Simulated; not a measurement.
# Cu2H2SnSe, r2SCAN: a self-consistent calculation at fixed positions

Program: an electronic-structure code (development build), plane waves with its own PAW datasets. The cell is a stack of two films. It was generated, and needn't be a real material.

## Input

Lengths are in Å, energies in eV and positions fractional. Keys for the starting density, mixing and convergence are left out.

```yaml
crystal:
  lattice:
    - [3.53559, -0.018544, -0.012745]
    - [1.783854, -3.083683, -0.062112]
    - [-0.030497, 0.154011, 8.255148]
  atoms:
    - { symbol: Cu, position: [0.986061, 0.49832, 0.277318] }
    - { symbol: Cu, position: [0.342269, 0.828297, 0.116237] }
    - { symbol: H, position: [0.024856, 0.479234, 0.064996] }
    - { symbol: H, position: [0.357736, 0.806717, 0.256021] }
    - { symbol: Sn, position: [0.343819, 0.364402, 0.826711] }
    - { symbol: Se, position: [0.709107, 0.679715, 0.541996] }
kpoints:
  mp_grid: { grid: [6, 6, 2], shift: [0.0, 0.5, 0.0] }
magnetization:
  spin_polarized: false
scf:
  occupations: { method: fermi_dirac }
  lower_state_search: "off"
hamiltonian:
  pseudopotentials: { kind: paw }
  xc: r2scan
basis:
  ecutwfc: 500
```

## Result

- Free energy: -24807.4902 eV per cell, -4134.5817 eV per atom (its zero depends on the PAW datasets)
- Energy extrapolated to zero smearing: -24807.4548 eV per cell
- Valence electrons: 70
- k-points at the start of the run: 36
- Spin: not polarised

Electrons near each atom are the smooth valence density's integral over a sphere (radii in Å: Cu 1.40, H 0.66, Sn 1.40, Se 1.40). The spheres may overlap, only waves up to 11 Å⁻¹ are summed, and the values aren't ionic charges.

| Atom | Electrons |
|---|---|
| Cu 1 | 18.67 |
| Cu 2 | 19.06 |
| H 3 | 0.62 |
| H 4 | 1.07 |
| Sn 5 | 12.05 |
| Se 6 | 14.89 |

Long-wave Fourier components of the smooth valence density, as its integral over the cell times exp(-iG·r), in electrons:

| h k l | d, Å | Re | Im |
|---|---|---|---|
| 0 0 1 | 8.251 | 2.59 | -16.2 |
| 0 0 2 | 4.125 | -8.52 | -9.45 |
| 1 1 0 | 3.078 | -18.5 | -14.1 |
| 0 1 0 | 3.073 | -18.3 | 17.1 |
| 1 0 0 | 3.051 | -0.53 | -7.82 |
| 0 1 -1 | 2.915 | -2.79 | -6.57 |
| 1 1 -1 | 2.907 | 29.2 | -4.44 |
| 1 0 1 | 2.873 | -11.3 | -35.2 |
| 1 1 1 | 2.861 | -1.46 | 6.43 |
| 1 0 -1 | 2.850 | -2.86 | -8.82 |
| 0 1 1 | 2.845 | 20.3 | 1.27 |
| 0 0 3 | 2.750 | -15.8 | 7.39 |
| 0 1 -2 | 2.509 | -8.54 | 23.0 |
| 1 1 -2 | 2.497 | 26.7 | -0.40 |

This state isn't known to be the ground state.
